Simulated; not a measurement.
# YPd2Si2, r2SCAN: a self-consistent calculation at fixed positions

Program: an electronic-structure code (development build), plane waves with its own PAW datasets. The cell matches entry 1539347 of the Crystallography Open Database, at 1.002 times its volume per atom.

## Input

Lengths are in Å, energies in eV and positions fractional. Keys for the starting density, mixing and convergence are left out.

```yaml
crystal:
  lattice:
    - [0.0, 4.127508, 0.0]
    - [4.127508, 0.0, 0.0]
    - [2.063754, 2.063754, -4.923992]
  atoms:
    - { symbol: "Y", position: [0.0, 0.0, 0.0] }
    - { symbol: Pd, position: [0.75, 0.25, 0.5] }
    - { symbol: Pd, position: [0.25, 0.75, 0.5] }
    - { symbol: Si, position: [0.375, 0.375, 0.25] }
    - { symbol: Si, position: [0.625, 0.625, 0.75] }
kpoints:
  mp_grid: { grid: [5, 5, 4], shift: [0.5, 0.5, 0.0] }
magnetization:
  spin_polarized: false
scf:
  occupations: { method: fermi_dirac }
  lower_state_search: "off"
hamiltonian:
  pseudopotentials: { kind: paw }
  xc: r2scan
basis:
  ecutwfc: 500
```

## Result

- Free energy: -19114.1941 eV per cell, -3822.8388 eV per atom (its zero depends on the PAW datasets)
- Energy extrapolated to zero smearing: -19114.1497 eV per cell
- Valence electrons: 55
- k-points at the start of the run: 33
- Spin: not polarised

Electrons near each atom are the smooth valence density's integral over a sphere (radii in Å: Y 1.40, Pd 1.40, Si 1.40). The spheres may overlap, only waves up to 11 Å⁻¹ are summed, and the values aren't ionic charges.

| Atom | Electrons |
|---|---|
| Y 1 | 8.79 |
| Pd 2 | 17.70 |
| Pd 3 | 17.70 |
| Si 4 | 3.78 |
| Si 5 | 3.78 |

Long-wave Fourier components of the smooth valence density, as its integral over the cell times exp(-iG·r), in electrons:

| h k l | d, Å | Re | Im |
|---|---|---|---|
| 0 0 1 | 4.924 | -22.3 | 0.00 |
| 0 1 0 | 3.807 | 4.01 | 0.00 |
| 0 1 1 | 3.807 | 4.01 | 0.00 |
| 1 0 0 | 3.807 | 4.01 | 0.00 |
| 1 0 1 | 3.807 | 4.01 | 0.00 |
| 1 1 1 | 2.919 | -15.9 | 0.00 |
| 1 -1 0 | 2.919 | -15.9 | 0.00 |
| 0 1 2 | 2.569 | 5.11 | 0.00 |
| 0 1 -1 | 2.569 | 5.10 | 0.00 |
| 1 0 2 | 2.569 | 5.11 | 0.00 |
| 1 0 -1 | 2.569 | 5.10 | 0.00 |
| 1 1 0 | 2.511 | 23.9 | 0.00 |
| 1 1 2 | 2.511 | 23.9 | 0.00 |
| 1 -1 1 | 2.511 | 23.9 | 0.00 |

This state isn't known to be the ground state.
